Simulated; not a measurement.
# O6NiMoSr2, r2SCAN with spin-orbit coupling: a self-consistent calculation at fixed positions

Program: an electronic-structure code (development build), plane waves with its own PAW datasets. The cell is strained, with displaced atoms. It was generated, and needn't be a real material.

## Input

Lengths are in Å, energies in eV and positions fractional. Keys for the starting density, mixing and convergence are left out.

```yaml
crystal:
  lattice:
    - [0.000476, 5.337295, -0.005562]
    - [5.346744, 0.000476, -0.012827]
    - [2.682735, 2.672842, -3.812584]
  atoms:
    - { symbol: O, position: [0.250974, 0.209225, 0.554328] }
    - { symbol: O, position: [0.756692, 0.725522, 0.481184] }
    - { symbol: Ni, position: [0.509012, 0.470695, 0.038396] }
    - { symbol: Mo, position: [0.991288, 0.007426, 0.997523] }
    - { symbol: Sr, position: [0.759585, 0.204285, 0.532277] }
    - { symbol: Sr, position: [0.247378, 0.725184, 0.584158] }
    - { symbol: O, position: [0.22723, 0.330233, 0.954301] }
    - { symbol: O, position: [0.247926, 0.792902, 0.001998] }
    - { symbol: O, position: [0.816276, 0.736718, 0.936115] }
    - { symbol: O, position: [0.744426, 0.247705, 0.991084] }
kpoints:
  mp_grid: { grid: [4, 4, 5], shift: [0.0, 0.0, 0.5] }
magnetization:
  noncollinear: true
  spin_orbit: true
scf:
  occupations: { method: fermi_dirac }
hamiltonian:
  pseudopotentials: { kind: paw_fr }
  xc: r2scan
basis:
  ecutwfc: 500
```

## Result

- Free energy: -21322.4238 eV per cell, -2132.2424 eV per atom (its zero depends on the PAW datasets)
- Energy extrapolated to zero smearing: -21322.3483 eV per cell
- Valence electrons: 88
- k-points at the start of the run: 42
- Spin: spinor wavefunctions, with every site's spin moment under 0.01 μB

Electrons near each atom are the smooth valence density's integral over a sphere (radii in Å: O 0.95, Ni 1.38, Mo 1.40, Sr 1.40). The spheres may overlap, only waves up to 11 Å⁻¹ are summed, and the values aren't ionic charges.

| Atom | Electrons |
|---|---|
| O 1 | 5.98 |
| O 2 | 5.81 |
| Ni 3 | 18.64 |
| Mo 4 | 14.83 |
| Sr 5 | 8.15 |
| Sr 6 | 8.58 |
| O 7 | 5.87 |
| O 8 | 5.87 |
| O 9 | 5.88 |
| O 10 | 5.91 |

Long-wave Fourier components of the smooth valence density, as its integral over the cell times exp(-iG·r), in electrons:

| h k l | d, Å | Re | Im |
|---|---|---|---|
| 0 1 1 | 4.384 | -8.28 | 0.40 |
| 1 0 1 | 4.373 | 0.84 | 4.75 |
| 1 0 0 | 4.365 | -1.89 | 0.91 |
| 0 1 0 | 4.364 | -5.32 | -2.39 |
| 0 0 1 | 3.803 | 22.5 | 5.59 |
| 1 1 1 | 3.778 | 22.1 | 0.41 |
| 1 -1 0 | 3.777 | 20.5 | -2.95 |
| 1 1 2 | 2.687 | 17.7 | -11.0 |
| 1 -1 -1 | 2.683 | 17.3 | -0.39 |
| 1 -1 1 | 2.678 | 15.3 | -5.48 |
| 1 1 0 | 2.674 | 19.2 | 3.75 |
| 0 2 1 | 2.673 | 20.4 | 6.47 |
| 2 0 1 | 2.669 | 18.3 | -9.20 |
| 0 1 2 | 2.295 | -7.59 | 0.83 |

A later search on this cell and these settings reached a state 113 meV per atom lower, so the state above isn't the ground state.
